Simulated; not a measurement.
# HfTe2Ge2, r2SCAN: a self-consistent calculation at fixed positions

Program: an electronic-structure code (development build), plane waves with its own PAW datasets. The cell is a crystal's, with a point defect. It was generated, and needn't be a real material.

## Input

Lengths are in Å, energies in eV and positions fractional. Keys for the starting density, mixing and convergence are left out.

```yaml
crystal:
  lattice:
    - [3.870692, -0.015659, -0.014715]
    - [-0.015659, 3.75039, -0.028377]
    - [-0.032319, -0.062328, 8.265908]
  atoms:
    - { symbol: Hf, position: [0.007658, 0.498849, 0.248596] }
    - { symbol: Te, position: [0.98235, 0.469532, 0.608217] }
    - { symbol: Te, position: [0.513018, 0.979253, 0.381731] }
    - { symbol: Ge, position: [0.960994, 0.05723, 0.035916] }
    - { symbol: Ge, position: [0.518936, 0.507535, 0.957713] }
kpoints:
  mp_grid: { grid: [5, 5, 2], shift: [0.5, 0.0, 0.5] }
magnetization:
  spin_polarized: false
scf:
  occupations: { method: fermi_dirac, width: 0.0296 }
  lower_state_search: "off"
hamiltonian:
  pseudopotentials: { kind: paw }
  xc: r2scan
basis:
  ecutwfc: 500
```

## Result

- Free energy: -38328.0144 eV per cell, -7665.6029 eV per atom (its zero depends on the PAW datasets)
- Energy extrapolated to zero smearing: -38328.0099 eV per cell
- Valence electrons: 86
- k-points at the start of the run: 25
- Spin: not polarised

Electrons near each atom are the smooth valence density's integral over a sphere (radii in Å: Hf 1.40, Te 1.40, Ge 1.40). The spheres may overlap, only waves up to 11 Å⁻¹ are summed, and the values aren't ionic charges.

| Atom | Electrons |
|---|---|
| Hf 1 | 24.16 |
| Te 2 | 13.98 |
| Te 3 | 14.22 |
| Ge 4 | 13.16 |
| Ge 5 | 12.78 |

Long-wave Fourier components of the smooth valence density, as its integral over the cell times exp(-iG·r), in electrons:

| h k l | d, Å | Re | Im |
|---|---|---|---|
| 0 0 1 | 8.265 | 3.50 | -24.5 |
| 0 0 2 | 4.133 | 2.58 | 0.54 |
| 1 0 0 | 3.870 | 19.7 | 5.19 |
| 0 1 0 | 3.750 | -20.2 | -4.12 |
| 1 0 -1 | 3.516 | 0.47 | 12.5 |
| 1 0 1 | 3.495 | -1.14 | -8.20 |
| 0 1 -1 | 3.435 | -1.39 | -3.08 |
| 0 1 1 | 3.396 | 0.71 | -2.04 |
| 1 0 -2 | 2.836 | -16.0 | 30.6 |
| 1 0 2 | 2.814 | -14.6 | -22.3 |
| 0 1 -2 | 2.798 | 19.7 | -11.6 |
| 0 1 2 | 2.756 | 10.6 | 6.06 |
| 0 0 3 | 2.755 | 22.3 | 17.9 |
| 1 -1 0 | 2.704 | -16.4 | 7.91 |

This state isn't known to be the ground state.
